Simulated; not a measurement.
# Zn2Li2, a composed functional: a self-consistent calculation at fixed positions

Program: an electronic-structure code (development build), plane waves with its own PAW datasets. The cell is strained, with displaced atoms. It was generated, and needn't be a real material.

## Input

Lengths are in Å, energies in eV and positions fractional. Keys for the starting density, mixing and convergence are left out.

```yaml
crystal:
  lattice:
    - [-0.015455, 3.134009, 3.143795]
    - [3.147198, -0.010675, 3.139015]
    - [3.079621, 3.061652, 0.056903]
  atoms:
    - { symbol: Zn, position: [0.521353, 0.478223, 0.488011] }
    - { symbol: Zn, position: [0.748159, 0.642969, 0.834883] }
    - { symbol: Li, position: [0.995784, 0.015616, 0.046258] }
    - { symbol: Li, position: [0.276578, 0.212948, 0.308573] }
kpoints:
  mp_grid: { grid: [5, 5, 5], shift: [0.5, 0.0, 0.0] }
magnetization:
  spin_polarized: false
scf:
  occupations: { method: fermi_dirac, width: 0.0457 }
  lower_state_search: "off"
hamiltonian:
  pseudopotentials: { kind: paw }
  xc: { exchange: r2scan, correlation: pbe }
basis:
  ecutwfc: 500
```

## Result

- Free energy: -7060.5812 eV per cell, -1765.1453 eV per atom (its zero depends on the PAW datasets)
- Energy extrapolated to zero smearing: -7060.5755 eV per cell
- Valence electrons: 30
- k-points at the start of the run: 63
- Spin: not polarised

Electrons near each atom are the smooth valence density's integral over a sphere (radii in Å: Zn 1.40, Li 1.40). The spheres may overlap, only waves up to 11 Å⁻¹ are summed, and the values aren't ionic charges.

| Atom | Electrons |
|---|---|
| Zn 1 | 11.31 |
| Zn 2 | 11.32 |
| Li 3 | 2.82 |
| Li 4 | 2.77 |

Long-wave Fourier components of the smooth valence density, as its integral over the cell times exp(-iG·r), in electrons:

| h k l | d, Å | Re | Im |
|---|---|---|---|
| 1 0 0 | 3.629 | -7.63 | 8.59 |
| 0 1 0 | 3.621 | -12.5 | 3.77 |
| 1 1 1 | 3.605 | -5.30 | -8.68 |
| 0 0 1 | 3.518 | -3.25 | 4.70 |
| 0 1 1 | 3.120 | -0.24 | 0.14 |
| 1 1 0 | 3.112 | 1.95 | -5.69 |
| 1 0 1 | 3.102 | 1.34 | 4.29 |
| 1 -1 0 | 2.230 | 15.1 | -6.53 |
| 1 2 1 | 2.223 | 14.3 | 5.74 |
| 2 1 1 | 2.220 | 16.5 | -0.48 |
| 1 0 -1 | 2.185 | 15.4 | 2.89 |
| 0 1 -1 | 2.175 | 12.0 | 7.90 |
| 1 1 2 | 2.171 | 15.4 | -3.38 |
| 0 2 1 | 1.899 | -0.15 | -5.50 |

This state isn't known to be the ground state.
